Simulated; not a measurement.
# Sr2Mg2O8, a composed functional: a self-consistent calculation at fixed positions

Program: an electronic-structure code (development build), plane waves with its own PAW datasets. The cell is a known structure type with other elements put in, at an estimated volume. It was generated, and needn't be a real material.

## Input

Lengths are in Å, energies in eV and positions fractional. Keys for the starting density, mixing and convergence are left out.

```yaml
crystal:
  lattice:
    - [3.740476, 0.0, 0.0]
    - [1.870238, -6.8824, 0.0]
    - [0.0, 0.0, -5.356567]
  atoms:
    - { symbol: Sr, position: [0.34183, 0.31634, 0.95382] }
    - { symbol: Sr, position: [0.65817, 0.68366, 0.45382] }
    - { symbol: Mg, position: [0.9165, 0.167, 0.4052] }
    - { symbol: Mg, position: [0.0835, 0.833, 0.9052] }
    - { symbol: O, position: [0.8398, 0.3204, 0.687] }
    - { symbol: O, position: [0.1602, 0.6796, 0.187] }
    - { symbol: O, position: [0.0327, 0.9346, 0.5709] }
    - { symbol: O, position: [0.9673, 0.0654, 0.0709] }
    - { symbol: O, position: [0.7999, 0.4002, 0.2131] }
    - { symbol: O, position: [0.2001, 0.5998, 0.7131] }
    - { symbol: O, position: [0.4157, 0.1686, 0.387] }
    - { symbol: O, position: [0.5843, 0.8314, 0.887] }
kpoints:
  mp_grid: { grid: [5, 3, 4], shift: [0.0, 0.0, 0.0] }
magnetization:
  spin_polarized: false
scf:
  occupations: { method: fermi_dirac }
  lower_state_search: "off"
hamiltonian:
  pseudopotentials: { kind: paw }
  xc: { exchange: r2scan, correlation: pbe }
basis:
  ecutwfc: 500
```

## Result

- Free energy: -15500.7630 eV per cell, -1291.7302 eV per atom (its zero depends on the PAW datasets)
- Energy extrapolated to zero smearing: -15500.4910 eV per cell
- Valence electrons: 88
- k-points at the start of the run: 24
- Spin: not polarised

Electrons near each atom are the smooth valence density's integral over a sphere (radii in Å: Sr 1.40, Mg 1.40, O 0.95). The spheres may overlap, only waves up to 11 Å⁻¹ are summed, and the values aren't ionic charges.

| Atom | Electrons |
|---|---|
| Sr 1 | 8.26 |
| Sr 2 | 8.26 |
| Mg 3 | 11.43 |
| Mg 4 | 11.43 |
| O 5 | 5.52 |
| O 6 | 5.52 |
| O 7 | 5.54 |
| O 8 | 5.54 |
| O 9 | 5.53 |
| O 10 | 5.53 |
| O 11 | 5.52 |
| O 12 | 5.52 |

Long-wave Fourier components of the smooth valence density, as its integral over the cell times exp(-iG·r), in electrons:

| h k l | d, Å | Re | Im |
|---|---|---|---|
| 0 1 0 | 6.882 | 4.25 | 0.00 |
| 0 1 1 | 4.227 | -9.53 | 5.70 |
| 0 1 -1 | 4.227 | 9.53 | 5.70 |
| 1 0 0 | 3.610 | 16.6 | 0.00 |
| 1 1 0 | 3.610 | 16.6 | 0.00 |
| 0 2 0 | 3.441 | -16.5 | 0.00 |
| 1 0 1 | 2.993 | 5.42 | -9.32 |
| 1 0 -1 | 2.993 | -5.42 | -9.32 |
| 1 1 1 | 2.993 | -5.42 | 9.32 |
| 1 1 -1 | 2.993 | 5.42 | 9.32 |
| 1 2 0 | 2.899 | 0.44 | 0.00 |
| 1 -1 0 | 2.899 | 0.44 | 0.00 |
| 0 2 1 | 2.895 | -14.5 | 15.7 |
| 0 2 -1 | 2.895 | 14.5 | 15.7 |

This state isn't known to be the ground state.
